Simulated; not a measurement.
# V2Mg2O8Li2, r2SCAN: a self-consistent calculation at fixed positions

Program: an electronic-structure code (development build), plane waves with its own PAW datasets. The cell is disordered. It was generated, and needn't be a real material.

## Input

Lengths are in Å, energies in eV and positions fractional. Keys for the starting density, mixing and convergence are left out.

```yaml
crystal:
  lattice:
    - [6.185309, -0.295868, 0.333039]
    - [-0.289892, 5.286847, -0.513791]
    - [0.560802, -0.965835, 5.13577]
  atoms:
    - { symbol: V, position: [0.669341, 0.443518, 0.927494] }
    - { symbol: V, position: [0.839592, 0.284668, 0.359541] }
    - { symbol: Mg, position: [0.337949, 0.138552, 0.63111] }
    - { symbol: Mg, position: [0.220738, 0.678132, 0.974015] }
    - { symbol: O, position: [0.5235, 0.760306, 0.309123] }
    - { symbol: O, position: [0.888111, 0.843102, 0.129401] }
    - { symbol: O, position: [0.663189, 0.960989, 0.568579] }
    - { symbol: O, position: [0.891854, 0.088458, 0.735971] }
    - { symbol: O, position: [0.858072, 0.738812, 0.551196] }
    - { symbol: O, position: [0.237377, 0.21696, 0.268879] }
    - { symbol: O, position: [0.095156, 0.101277, 0.990894] }
    - { symbol: O, position: [0.042271, 0.961, 0.416055] }
    - { symbol: Li, position: [0.196474, 0.63145, 0.465794] }
    - { symbol: Li, position: [0.605383, 0.952336, 0.987005] }
kpoints:
  mp_grid: { grid: [3, 4, 4], shift: [0.0, 0.0, 0.0] }
magnetization:
  spin_polarized: false
scf:
  occupations: { method: gaussian, width: 0.1539 }
  lower_state_search: "off"
hamiltonian:
  pseudopotentials: { kind: paw }
  xc: r2scan
basis:
  ecutwfc: 500
```

## Result

- Free energy: -14620.4471 eV per cell, -1044.3177 eV per atom (its zero depends on the PAW datasets)
- Energy extrapolated to zero smearing: -14620.3836 eV per cell
- Valence electrons: 100
- k-points at the start of the run: 26
- Spin: not polarised

Electrons near each atom are the smooth valence density's integral over a sphere (radii in Å: V 1.40, Mg 1.40, O 0.95, Li 1.40). The spheres may overlap, only waves up to 11 Å⁻¹ are summed, and the values aren't ionic charges.

| Atom | Electrons |
|---|---|
| V 1 | 11.68 |
| V 2 | 11.67 |
| Mg 3 | 8.99 |
| Mg 4 | 8.81 |
| O 5 | 5.51 |
| O 6 | 5.49 |
| O 7 | 5.48 |
| O 8 | 5.49 |
| O 9 | 5.47 |
| O 10 | 5.48 |
| O 11 | 5.45 |
| O 12 | 5.49 |
| Li 13 | 3.00 |
| Li 14 | 2.99 |

Long-wave Fourier components of the smooth valence density, as its integral over the cell times exp(-iG·r), in electrons:

| h k l | d, Å | Re | Im |
|---|---|---|---|
| 1 0 0 | 6.101 | 10.3 | 9.41 |
| 0 1 0 | 5.092 | 13.2 | -4.12 |
| 0 0 1 | 4.989 | -3.07 | -3.76 |
| 0 1 -1 | 4.171 | -15.3 | 3.48 |
| 1 0 1 | 4.168 | -2.59 | -10.4 |
| 1 -1 0 | 4.037 | 7.73 | -2.40 |
| 1 1 0 | 3.794 | 9.10 | -6.09 |
| 1 -1 1 | 3.758 | 8.23 | -4.31 |
| 1 0 -1 | 3.615 | -1.61 | 1.60 |
| 1 1 -1 | 3.197 | 20.7 | -0.66 |
| 0 1 1 | 3.162 | -9.57 | 6.41 |
| 2 0 0 | 3.051 | -14.9 | 2.23 |
| 1 1 1 | 2.869 | 7.40 | -2.45 |
| 2 0 1 | 2.788 | -2.81 | -21.2 |

This state isn't known to be the ground state.
